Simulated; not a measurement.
# ZnWO6Sr2, RPBE: a self-consistent calculation at fixed positions

Program: an electronic-structure code (development build), plane waves with its own PAW datasets. The cell is strained, with displaced atoms. It was generated, and needn't be a real material.

## Input

Lengths are in Å, energies in eV and positions fractional. Keys for the starting density, mixing and convergence are left out.

```yaml
crystal:
  lattice:
    - [0.149234, 3.833563, 3.873179]
    - [4.019154, 0.02957, 3.992843]
    - [3.983275, 3.917347, 0.06545]
  atoms:
    - { symbol: Zn, position: [0.503265, 0.50772, 0.493131] }
    - { symbol: W, position: [0.998309, 0.996597, 0.006193] }
    - { symbol: O, position: [0.730149, 0.26843, 0.269161] }
    - { symbol: O, position: [0.282518, 0.717837, 0.280228] }
    - { symbol: O, position: [0.273953, 0.724878, 0.721757] }
    - { symbol: O, position: [0.722992, 0.269134, 0.719518] }
    - { symbol: O, position: [0.264347, 0.275293, 0.728211] }
    - { symbol: O, position: [0.725113, 0.723688, 0.275017] }
    - { symbol: Sr, position: [0.263565, 0.244926, 0.25042] }
    - { symbol: Sr, position: [0.749161, 0.750076, 0.744087] }
kpoints:
  mp_grid: { grid: [4, 4, 4], shift: [0.5, 0.0, 0.0] }
magnetization:
  spin_polarized: false
scf:
  occupations: { method: fermi_dirac, width: 0.0244 }
  lower_state_search: "off"
hamiltonian:
  pseudopotentials: { kind: paw }
  xc: rpbe
basis:
  ecutwfc: 420
```

## Result

- Free energy: -24239.1025 eV per cell, -2423.9102 eV per atom (its zero depends on the PAW datasets)
- Energy extrapolated to zero smearing: -24239.1007 eV per cell
- Valence electrons: 82
- k-points at the start of the run: 32
- Spin: not polarised

Electrons near each atom are the smooth valence density's integral over a sphere (radii in Å: Zn 1.40, W 1.40, O 0.95, Sr 1.40). The spheres may overlap, only waves up to 11 Å⁻¹ are summed, and the values aren't ionic charges.

| Atom | Electrons |
|---|---|
| Zn 1 | 15.15 |
| W 2 | 12.23 |
| O 3 | 5.72 |
| O 4 | 5.78 |
| O 5 | 5.74 |
| O 6 | 5.75 |
| O 7 | 5.70 |
| O 8 | 5.78 |
| Sr 9 | 8.07 |
| Sr 10 | 8.07 |

Long-wave Fourier components of the smooth valence density, as its integral over the cell times exp(-iG·r), in electrons:

| h k l | d, Å | Re | Im |
|---|---|---|---|
| 1 1 1 | 4.590 | -4.59 | 0.06 |
| 0 1 0 | 4.544 | -4.59 | 0.60 |
| 0 0 1 | 4.491 | -5.39 | -0.81 |
| 1 0 0 | 4.363 | -5.34 | 0.32 |
| 0 1 1 | 3.922 | 17.1 | -0.74 |
| 1 1 0 | 3.897 | 17.0 | -0.09 |
| 1 0 1 | 3.859 | 17.3 | 0.79 |
| 1 2 1 | 2.833 | 15.4 | -0.60 |
| 1 1 2 | 2.792 | 15.5 | -0.69 |
| 0 1 -1 | 2.763 | 15.2 | -0.85 |
| 2 1 1 | 2.722 | 14.9 | -1.07 |
| 1 -1 0 | 2.711 | 14.7 | 0.70 |
| 1 0 -1 | 2.701 | 14.5 | -0.83 |
| 1 2 2 | 2.408 | -2.19 | 0.20 |

This state isn't known to be the ground state.
